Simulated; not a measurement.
# Ce2Sb2, PBE +U: a self-consistent calculation at fixed positions

Program: an electronic-structure code (development build), plane waves with its own PAW datasets. The cell matches entry 9008615 of the Crystallography Open Database, at 1.021 times its volume per atom.

## Input

Lengths are in Å, energies in eV and positions fractional. Keys for the starting density, mixing and convergence are left out.

```yaml
crystal:
  lattice:
    - [0.0, 3.22200256, 3.22200256]
    - [3.22200256, 0.0, 3.22200256]
    - [6.44400512, 6.44400512, 0.0]
  atoms:
    - { symbol: Ce, position: [0.0, 0.0, 0.0], spin: 1.0 }
    - { symbol: Ce, position: [0.0, 0.0, 0.5], spin: -1.0 }
    - { symbol: Sb, position: [0.5, 0.5, 0.25], spin: 0.0 }
    - { symbol: Sb, position: [0.5, 0.5, 0.75], spin: 0.0 }
kpoints:
  mp_grid: { grid: [5, 5, 3], shift: [0.5, 0.5, 0.5] }
magnetization:
  spin_polarized: true
scf:
  occupations: { method: fermi_dirac, width: 0.0126 }
hamiltonian:
  pseudopotentials: { kind: paw }
  xc: pbe
  hubbard:
    projectors: all-electron-ortho-atomic
    sites: [{ species: Ce, l: f, u_eff: 2.27 }]
basis:
  ecutwfc: 420
```

## Result

- Free energy: -26123.8397 eV per cell, -6530.9599 eV per atom (its zero depends on the PAW datasets)
- Energy extrapolated to zero smearing: -26123.8397 eV per cell
- Valence electrons: 54
- k-points at the start of the run: 38 (the crystal's symmetry wasn't imposed)
- Spin: collinear
- Total spin moment of the cell: about 0.0 μB

Electrons near each atom are the smooth valence density's integral over a sphere (radii in Å: Ce 1.40, Sb 1.40). The spheres may overlap, only waves up to 11 Å⁻¹ are summed, and the values aren't ionic charges. The spin moments are the program's own, from other spheres that don't overlap.

| Atom | Electrons | Spin moment, μB |
|---|---|---|
| Ce 1 | 9.28 | 1.01 |
| Ce 2 | 9.28 | -1.01 |
| Sb 3 | 13.27 | 0.00 |
| Sb 4 | 13.27 | 0.00 |

Long-wave Fourier components of the smooth valence density, as its integral over the cell times exp(-iG·r), in electrons:

| h k l | d, Å | Re | Im |
|---|---|---|---|
| 0 1 0 | 3.720 | -8.63 | 0.00 |
| 0 0 2 | 3.720 | -8.63 | 0.00 |
| 1 1 2 | 3.720 | -8.62 | 0.00 |
| 1 0 0 | 3.720 | -8.63 | 0.00 |
| 0 1 2 | 3.222 | 29.1 | 0.00 |
| 1 0 2 | 3.222 | 29.1 | 0.00 |
| 1 1 0 | 3.222 | 29.1 | 0.00 |
| 0 1 -2 | 2.278 | 18.6 | 0.00 |
| 1 0 -2 | 2.278 | 18.6 | 0.00 |
| 1 1 4 | 2.278 | 18.6 | 0.00 |
| 1 2 2 | 2.278 | 18.6 | 0.00 |
| 1 -1 0 | 2.278 | 18.5 | 0.00 |
| 2 1 2 | 2.278 | 18.6 | 0.00 |
| 0 1 4 | 1.943 | -8.34 | 0.00 |

This state isn't known to be the ground state. An open f shell has many self-consistent states, and a run often ends in a higher one.
